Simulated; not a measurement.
# Sn2Ti2Co4, PBE: a self-consistent calculation at fixed positions

Program: an electronic-structure code (development build), plane waves with its own PAW datasets. The cell is strained, with displaced atoms. It was generated, and needn't be a real material.

## Input

Lengths are in Å, energies in eV and positions fractional. Keys for the starting density, mixing and convergence are left out.

```yaml
crystal:
  lattice:
    - [-2.990331, 5.921464, 2.945487]
    - [2.999586, -0.030263, 3.015269]
    - [3.00119, 2.982095, -0.031867]
  atoms:
    - { symbol: Sn, position: [0.987612, 0.022862, 0.024469] }
    - { symbol: Sn, position: [0.516758, 0.523449, 0.940451] }
    - { symbol: Ti, position: [0.269988, 0.693862, 0.473799] }
    - { symbol: Ti, position: [0.748916, 0.289777, 0.470076] }
    - { symbol: Co, position: [0.122314, 0.36866, 0.27377] }
    - { symbol: Co, position: [0.621141, 0.908909, 0.212317] }
    - { symbol: Co, position: [0.369966, 0.132159, 0.711772] }
    - { symbol: Co, position: [0.881943, 0.638535, 0.736612] }
kpoints:
  mp_grid: { grid: [3, 5, 5], shift: [0.0, 0.0, 0.0] }
magnetization:
  spin_polarized: false
scf:
  occupations: { method: fermi_dirac }
  lower_state_search: "off"
hamiltonian:
  pseudopotentials: { kind: paw }
  xc: pbe
basis:
  ecutwfc: 420
```

## Result

- Free energy: -37554.1397 eV per cell, -4694.2675 eV per atom (its zero depends on the PAW datasets)
- Energy extrapolated to zero smearing: -37553.9915 eV per cell
- Valence electrons: 120
- k-points at the start of the run: 38
- Spin: not polarised

Electrons near each atom are the smooth valence density's integral over a sphere (radii in Å: Sn 1.40, Ti 1.40, Co 1.39). The spheres may overlap, only waves up to 11 Å⁻¹ are summed, and the values aren't ionic charges.

| Atom | Electrons |
|---|---|
| Sn 1 | 12.76 |
| Sn 2 | 12.78 |
| Ti 3 | 11.25 |
| Ti 4 | 11.24 |
| Co 5 | 16.97 |
| Co 6 | 17.14 |
| Co 7 | 17.01 |
| Co 8 | 17.05 |

Long-wave Fourier components of the smooth valence density, as the integral over the cell of the density times exp(-iG·r), in electrons:

| h k l | d, Å | Re | Im |
|---|---|---|---|
| 1 0 0 | 6.862 | -0.62 | 1.41 |
| 0 1 0 | 3.651 | -2.35 | -2.53 |
| 1 0 1 | 3.622 | -0.57 | 3.08 |
| 0 1 1 | 3.611 | 3.78 | -0.87 |
| 0 0 1 | 3.487 | -1.65 | -0.83 |
| 1 -1 0 | 3.485 | 1.75 | 3.78 |
| 1 1 1 | 3.438 | 5.44 | -3.25 |
| 2 0 0 | 3.431 | 3.41 | 1.37 |
| 1 1 0 | 3.013 | -20.0 | 0.76 |
| 1 -1 -1 | 2.998 | -22.0 | -2.60 |
| 2 0 1 | 2.978 | -18.8 | -3.69 |
| 1 0 -1 | 2.766 | -0.97 | 8.96 |
| 2 -1 0 | 2.751 | 6.97 | -1.26 |
| 2 1 1 | 2.722 | -3.58 | -5.85 |

This state isn't known to be the ground state. Spin polarisation was switched off, and a magnetic state may lie much lower.
